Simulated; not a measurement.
# Cu12Sn4, PBE: a self-consistent calculation at fixed positions

Program: an electronic-structure code (development build), plane waves with its own PAW datasets. The cell is strained, with displaced atoms. It was generated, and needn't be a real material.

## Input

Lengths are in Å, energies in eV and positions fractional. Keys for the starting density, mixing and convergence are left out.

```yaml
crystal:
  lattice:
    - [5.455008, 0.000226, -0.000117]
    - [0.000356, 8.584905, 4.4e-05]
    - [-0.000101, 2.4e-05, 4.70968]
  atoms:
    - { symbol: Cu, position: [0.977339, 0.268675, 0.664795] }
    - { symbol: Cu, position: [0.032134, 0.768242, 0.680119] }
    - { symbol: Cu, position: [0.558056, 0.03618, 0.36437] }
    - { symbol: Cu, position: [0.514861, 0.528359, 0.333045] }
    - { symbol: Sn, position: [0.958826, 0.004293, 0.346411] }
    - { symbol: Sn, position: [0.002934, 0.493011, 0.346507] }
    - { symbol: Sn, position: [0.51001, 0.252989, 0.646148] }
    - { symbol: Sn, position: [0.476056, 0.769665, 0.714867] }
    - { symbol: Cu, position: [0.230614, 0.982687, 0.811592] }
    - { symbol: Cu, position: [0.223224, 0.484307, 0.85904] }
    - { symbol: Cu, position: [0.728334, 0.997372, 0.813488] }
    - { symbol: Cu, position: [0.763117, 0.491374, 0.85836] }
    - { symbol: Cu, position: [0.766031, 0.221398, 0.206326] }
    - { symbol: Cu, position: [0.742601, 0.740199, 0.158853] }
    - { symbol: Cu, position: [0.329673, 0.228732, 0.192779] }
    - { symbol: Cu, position: [0.271882, 0.744003, 0.16225] }
kpoints:
  mp_grid: { grid: [4, 2, 4], shift: [0.5, 0.0, 0.0] }
magnetization:
  spin_polarized: false
scf:
  occupations: { method: fermi_dirac }
  lower_state_search: "off"
hamiltonian:
  pseudopotentials: { kind: paw }
  xc: pbe
basis:
  ecutwfc: 420
```

## Result

- Free energy: -103592.9298 eV per cell, -6474.5581 eV per atom (its zero depends on the PAW datasets)
- Energy extrapolated to zero smearing: -103592.8821 eV per cell
- Valence electrons: 284
- k-points at the start of the run: 16
- Spin: not polarised

Electrons near each atom are the smooth valence density's integral over a sphere (radii in Å: Cu 1.40, Sn 1.40). The spheres may overlap, only waves up to 11 Å⁻¹ are summed, and the values aren't ionic charges.

| Atom | Electrons |
|---|---|
| Cu 1 | 18.86 |
| Cu 2 | 18.86 |
| Cu 3 | 19.56 |
| Cu 4 | 18.71 |
| Sn 5 | 12.78 |
| Sn 6 | 12.53 |
| Sn 7 | 12.66 |
| Sn 8 | 12.65 |
| Cu 9 | 18.92 |
| Cu 10 | 18.71 |
| Cu 11 | 18.93 |
| Cu 12 | 18.72 |
| Cu 13 | 19.30 |
| Cu 14 | 18.76 |
| Cu 15 | 18.86 |
| Cu 16 | 18.83 |

Long-wave Fourier components of the smooth valence density, as its integral over the cell times exp(-iG·r), in electrons:

| h k l | d, Å | Re | Im |
|---|---|---|---|
| 0 1 0 | 8.585 | 5.01 | -1.97 |
| 1 0 0 | 5.455 | -5.24 | 10.9 |
| 0 0 1 | 4.710 | 6.04 | 0.59 |
| 1 1 0 | 4.604 | 6.25 | 9.74 |
| 1 -1 0 | 4.604 | -17.1 | 3.91 |
| 0 2 0 | 4.293 | -0.57 | -6.44 |
| 0 1 1 | 4.129 | -16.2 | 17.7 |
| 0 1 -1 | 4.129 | -3.49 | 8.91 |
| 1 0 -1 | 3.565 | -12.3 | -36.5 |
| 1 0 1 | 3.565 | 9.93 | 25.4 |
| 1 2 0 | 3.373 | 0.86 | 28.4 |
| 1 -2 0 | 3.373 | -19.6 | -9.70 |
| 1 1 -1 | 3.292 | -15.0 | -4.42 |
| 1 1 1 | 3.292 | 4.76 | -7.30 |

This state isn't known to be the ground state.
